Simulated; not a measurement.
# BrCl4, a composed functional: a self-consistent calculation at fixed positions

Program: an electronic-structure code (development build), plane waves with its own PAW datasets. The system is an isolated atom, molecule or cluster in a periodic box.

## Input

Lengths are in Å, energies in eV and positions fractional. Keys for the starting density, mixing and convergence are left out.

```yaml
crystal:
  lattice:
    - [12.024329, 0.0, 0.0]
    - [0.0, 11.963691, 0.0]
    - [0.0, 0.0, 11.275636]
  atoms:
    - { symbol: Br, position: [0.498226598, 0.489329389, 0.491034199] }
    - { symbol: Cl, position: [0.645679388, 0.502995976, 0.377847202] }
    - { symbol: Cl, position: [0.533565191, 0.356116478, 0.622152798] }
    - { symbol: Cl, position: [0.354320612, 0.439555031, 0.385155579] }
    - { symbol: Cl, position: [0.464002022, 0.643883522, 0.580925266] }
kpoints:
  mp_grid: { grid: [1, 1, 1], shift: [0, 0, 0] }
magnetization:
  spin_polarized: false
scf:
  occupations: { method: fermi_dirac }
hamiltonian:
  pseudopotentials: { kind: paw }
  xc: { preset: r2scan0, exx: 0.311 }
basis:
  ecutwfc: 500
```

## Result

- Free energy: -7120.1564 eV per cell, -1424.0313 eV per atom (its zero depends on the PAW datasets)
- Valence electrons: 35
- k-points at the start of the run: 1
- Spin: not polarised

Electrons near each atom are the smooth valence density's integral over a sphere (radii in Å: Br 1.40, Cl 1.28). The spheres may overlap, only waves up to 11 Å⁻¹ are summed, and the values aren't ionic charges.

| Atom | Electrons |
|---|---|
| Br 1 | 6.42 |
| Cl 2 | 6.21 |
| Cl 3 | 6.22 |
| Cl 4 | 6.19 |
| Cl 5 | 6.21 |

Long-wave Fourier components of the smooth valence density, as its integral over the cell times exp(-iG·r), in electrons:

| h k l | d, Å | Re | Im |
|---|---|---|---|
| 1 0 0 | 12.024 | -27.7 | -0.12 |
| 0 1 0 | 11.964 | -27.6 | -2.87 |
| 0 0 1 | 11.276 | -26.8 | -1.49 |
| 1 1 0 | 8.481 | 21.5 | 1.60 |
| 1 -1 0 | 8.481 | 21.1 | -2.12 |
| 1 0 1 | 8.225 | 21.5 | -1.28 |
| 1 0 -1 | 8.225 | 21.6 | 2.24 |
| 0 1 1 | 8.206 | 20.8 | 5.36 |
| 0 1 -1 | 8.206 | 21.6 | -2.62 |
| 1 1 1 | 6.778 | -17.3 | 0.84 |
| 1 1 -1 | 6.778 | -16.5 | -2.44 |
| 1 -1 1 | 6.778 | -16.5 | -2.69 |
| 1 -1 -1 | 6.778 | -16.3 | 3.85 |
| 2 0 0 | 6.012 | 12.9 | 0.24 |

This state isn't known to be the ground state.
